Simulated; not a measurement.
# O, a composed functional: a self-consistent calculation at fixed positions

Program: an electronic-structure code (development build), plane waves with its own PAW datasets. The system is an isolated atom, molecule or cluster in a periodic box.

## Input

Lengths are in Å, energies in eV and positions fractional. Keys for the starting density, mixing and convergence are left out.

```yaml
crystal:
  lattice:
    - [9.277617, 0.0, 0.0]
    - [0.0, 8.803767, 0.0]
    - [0.0, 0.0, 9.320293]
  atoms:
    - { symbol: O, position: [0.5, 0.5, 0.5], spin: 2.0 }
kpoints:
  mp_grid: { grid: [1, 1, 1], shift: [0.0, 0.0, 0.0] }
magnetization:
  spin_polarized: true
scf:
  occupations: { method: fermi_dirac, width: 0.0266 }
hamiltonian:
  pseudopotentials: { kind: paw }
  xc:
    exchange: { pbe: { weight: 1.0, kappa: 0.804, mu: 0.1627 } }
    correlation: lda
basis:
  ecutwfc: 420
```

## Result

- Free energy: -565.2695 eV per cell, -565.2695 eV per atom (its zero depends on the PAW datasets)
- Energy extrapolated to zero smearing: -565.2695 eV per cell
- Valence electrons: 6
- k-points at the start of the run: 1 (the crystal's symmetry wasn't imposed)
- Spin: collinear
- Total spin moment of the cell: about 2.0 μB

Electrons near each atom are the smooth valence density's integral over a sphere (radii in Å: O 0.95). The spheres may overlap, only waves up to 11 Å⁻¹ are summed, and the values aren't ionic charges. The spin moments are the program's own, from other spheres that don't overlap.

| Atom | Electrons | Spin moment, μB |
|---|---|---|
| O 1 | 5.02 | 2.00 |

Long-wave Fourier components of the smooth valence density, as its integral over the cell times exp(-iG·r), in electrons:

| h k l | d, Å | Re | Im |
|---|---|---|---|
| 0 0 1 | 9.320 | -5.74 | 0.00 |
| 1 0 0 | 9.278 | -5.77 | 0.00 |
| 0 1 0 | 8.804 | -5.74 | 0.00 |
| 1 0 1 | 6.575 | 5.49 | 0.00 |
| 1 0 -1 | 6.575 | 5.56 | 0.00 |
| 0 1 1 | 6.400 | 5.47 | 0.00 |
| 0 1 -1 | 6.400 | 5.54 | 0.00 |
| 1 1 0 | 6.386 | 5.51 | 0.00 |
| 1 -1 0 | 6.386 | 5.55 | 0.00 |
| 1 1 1 | 5.268 | -5.22 | 0.00 |
| 1 1 -1 | 5.268 | -5.35 | 0.00 |
| 1 -1 1 | 5.268 | -5.32 | 0.00 |
| 1 -1 -1 | 5.268 | -5.31 | 0.00 |
| 0 0 2 | 4.660 | 5.06 | 0.00 |

This state isn't known to be the ground state.
